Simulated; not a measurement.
# PrS2Na, r2SCAN: a self-consistent calculation at fixed positions

Program: an electronic-structure code (development build), plane waves with its own PAW datasets. The cell is a known structure type with other elements put in, at an estimated volume. It was generated, and needn't be a real material.

## Input

Lengths are in Å, energies in eV and positions fractional. Keys for the starting density, mixing and convergence are left out.

```yaml
crystal:
  lattice:
    - [3.967632, 0.0, 0.0]
    - [-1.983816, 3.436076, 0.0]
    - [-1.983816, 1.145359, 6.658048]
  atoms:
    - { symbol: Pr, position: [0.0, 0.0, 0.0] }
    - { symbol: S, position: [0.25741, 0.74259, 0.77223] }
    - { symbol: S, position: [0.74259, 0.25741, 0.22777] }
    - { symbol: Na, position: [0.5, 0.5, 0.5] }
kpoints:
  mp_grid: { grid: [5, 5, 3], shift: [0.0, 0.0, 0.0] }
magnetization:
  spin_polarized: false
scf:
  occupations: { method: gaussian, width: 0.2534 }
  lower_state_search: standard
hamiltonian:
  pseudopotentials: { kind: paw }
  xc: r2scan
basis:
  ecutwfc: 500
```

## Result

- Free energy: -10255.7361 eV per cell, -2563.9340 eV per atom (its zero depends on the PAW datasets)
- Energy extrapolated to zero smearing: -10255.5835 eV per cell
- Valence electrons: 34
- k-points at the start of the run: 24
- Spin: not polarised

Electrons near each atom are the smooth valence density's integral over a sphere (radii in Å: Pr 1.40, S 1.32, Na 1.40). The spheres may overlap, only waves up to 11 Å⁻¹ are summed, and the values aren't ionic charges.

| Atom | Electrons |
|---|---|
| Pr 1 | 10.47 |
| S 2 | 5.46 |
| S 3 | 5.46 |
| Na 4 | 8.25 |

Long-wave Fourier components of the smooth valence density, as its integral over the cell times exp(-iG·r), in electrons:

| h k l | d, Å | Re | Im |
|---|---|---|---|
| 0 0 1 | 6.658 | 3.81 | 0.00 |
| 1 0 0 | 3.386 | -0.78 | 0.00 |
| 1 -1 -1 | 3.386 | -0.78 | 0.00 |
| 0 1 0 | 3.386 | -0.78 | 0.00 |
| 0 0 2 | 3.329 | 7.26 | 0.00 |
| 1 0 -1 | 3.249 | 6.96 | 0.00 |
| 1 -1 0 | 3.249 | 6.96 | 0.00 |
| 0 1 1 | 3.249 | 6.96 | 0.00 |
| 1 0 1 | 2.831 | 16.4 | 0.00 |
| 0 1 -1 | 2.831 | 16.4 | 0.00 |
| 1 -1 -2 | 2.831 | 16.4 | 0.00 |
| 0 1 2 | 2.605 | -2.74 | 0.00 |
| 1 0 -2 | 2.605 | -2.74 | 0.00 |
| 1 -1 1 | 2.605 | -2.74 | 0.00 |

This state isn't known to be the ground state.
